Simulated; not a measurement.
# BaTe, PBE: a self-consistent calculation at fixed positions

Program: an electronic-structure code (development build), plane waves with its own PAW datasets. The cell is a known structure type with other elements put in, then strained and with its atoms displaced. It was generated, and needn't be a real material.

## Input

Lengths are in Å, energies in eV and positions fractional. Keys for the starting density, mixing and convergence are left out.

```yaml
crystal:
  lattice:
    - [3.758915, -0.022082, 0.011044]
    - [-0.022082, 3.883355, -0.010713]
    - [0.011044, -0.010713, 3.833073]
  atoms:
    - { symbol: Ba, position: [0.947577, 0.985853, 0.049259] }
    - { symbol: Te, position: [0.500139, 0.493989, 0.542926] }
kpoints:
  mp_grid: { grid: [5, 5, 5], shift: [0.5, 0.0, 0.0] }
magnetization:
  spin_polarized: false
scf:
  occupations: { method: fermi_dirac }
  lower_state_search: "off"
hamiltonian:
  pseudopotentials: { kind: paw }
  xc: pbe
basis:
  ecutwfc: 420
```

## Result

- Free energy: -12931.7694 eV per cell, -6465.8847 eV per atom (its zero depends on the PAW datasets)
- Energy extrapolated to zero smearing: -12931.7668 eV per cell
- Valence electrons: 26
- k-points at the start of the run: 63
- Spin: not polarised

Electrons near each atom are the smooth valence density's integral over a sphere (radii in Å: Ba 1.40, Te 1.40). The spheres may overlap, only waves up to 11 Å⁻¹ are summed, and the values aren't ionic charges.

| Atom | Electrons |
|---|---|
| Ba 1 | 7.51 |
| Te 2 | 14.38 |

Long-wave Fourier components of the smooth valence density, as its integral over the cell times exp(-iG·r), in electrons:

| h k l | d, Å | Re | Im |
|---|---|---|---|
| 0 1 0 | 3.883 | -6.49 | 0.02 |
| 0 0 1 | 3.833 | -6.29 | 1.53 |
| 1 0 0 | 3.759 | -6.70 | 1.60 |
| 0 1 -1 | 2.735 | 10.9 | 3.71 |
| 0 1 1 | 2.720 | 11.1 | -2.59 |
| 1 -1 0 | 2.716 | 11.3 | 0.32 |
| 1 0 1 | 2.691 | 10.9 | -2.23 |
| 1 1 0 | 2.685 | 11.0 | 1.40 |
| 1 0 -1 | 2.676 | 10.3 | 3.84 |
| 1 -1 1 | 2.225 | -4.86 | 1.95 |
| 1 -1 -1 | 2.208 | -5.20 | -0.71 |
| 1 1 1 | 2.200 | -4.96 | 1.72 |
| 1 1 -1 | 2.199 | -5.21 | -0.97 |
| 0 2 0 | 1.942 | 6.36 | 0.56 |

This state isn't known to be the ground state.
